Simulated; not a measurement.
# In2O6Si2, a composed functional: a self-consistent calculation at fixed positions

Program: an electronic-structure code (development build), plane waves with its own PAW datasets. The cell is a known structure type with other elements put in, at an estimated volume. It was generated, and needn't be a real material.

## Input

Lengths are in Å, energies in eV and positions fractional. Keys for the starting density, mixing and convergence are left out.

```yaml
crystal:
  lattice:
    - [2.512951, 4.352554, 0.0]
    - [-2.512951, 4.352554, 0.0]
    - [-2.512951, 1.450848, 5.363936]
  atoms:
    - { symbol: In, position: [0.0, 0.0, 0.0] }
    - { symbol: In, position: [0.5, 0.0, 0.5] }
    - { symbol: O, position: [0.9638, 0.7862, 0.75] }
    - { symbol: O, position: [0.25, 0.2138, 0.75] }
    - { symbol: O, position: [0.5362, 0.5, 0.75] }
    - { symbol: O, position: [0.0362, 0.2138, 0.25] }
    - { symbol: O, position: [0.75, 0.7862, 0.25] }
    - { symbol: O, position: [0.4638, 0.5, 0.25] }
    - { symbol: Si, position: [0.25, 0.5, 0.75] }
    - { symbol: Si, position: [0.75, 0.5, 0.25] }
kpoints:
  mp_grid: { grid: [4, 5, 4], shift: [0.0, 0.5, 0.5] }
magnetization:
  spin_polarized: false
scf:
  occupations: { method: fermi_dirac, width: 0.0882 }
  lower_state_search: "off"
hamiltonian:
  pseudopotentials: { kind: paw }
  xc: { exchange: r2scan, correlation: pbesol }
basis:
  ecutwfc: 500
```

## Result

- Free energy: -15942.9219 eV per cell, -1594.2922 eV per atom (its zero depends on the PAW datasets)
- Energy extrapolated to zero smearing: -15942.8884 eV per cell
- Valence electrons: 70
- k-points at the start of the run: 40
- Spin: not polarised

Electrons near each atom are the smooth valence density's integral over a sphere (radii in Å: In 1.40, O 0.95, Si 1.40). The spheres may overlap, only waves up to 11 Å⁻¹ are summed, and the values aren't ionic charges.

| Atom | Electrons |
|---|---|
| In 1 | 11.48 |
| In 2 | 11.48 |
| O 3 | 6.03 |
| O 4 | 6.03 |
| O 5 | 6.03 |
| O 6 | 6.03 |
| O 7 | 6.03 |
| O 8 | 6.03 |
| Si 9 | 9.18 |
| Si 10 | 9.18 |

Long-wave Fourier components of the smooth valence density, as its integral over the cell times exp(-iG·r), in electrons:

| h k l | d, Å | Re | Im |
|---|---|---|---|
| 1 1 1 | 3.828 | 9.08 | 0.00 |
| 1 0 -1 | 3.828 | 9.08 | 0.00 |
| 0 1 0 | 3.828 | 9.08 | 0.00 |
| 1 0 1 | 2.954 | 21.8 | 0.00 |
| 0 1 2 | 2.954 | 21.8 | 0.00 |
| 1 1 -1 | 2.954 | 21.8 | 0.00 |
| 0 0 2 | 2.682 | -13.4 | 0.00 |
| 2 1 0 | 2.513 | 2.84 | 0.00 |
| 1 -1 -1 | 2.513 | 2.84 | 0.00 |
| 1 2 1 | 2.513 | 2.84 | 0.00 |
| 2 1 1 | 2.276 | -17.4 | 0.00 |
| 2 1 -1 | 2.276 | 17.4 | 0.00 |
| 1 2 2 | 2.276 | 17.4 | 0.00 |
| 1 -1 0 | 2.276 | 17.4 | 0.00 |

This state isn't known to be the ground state.
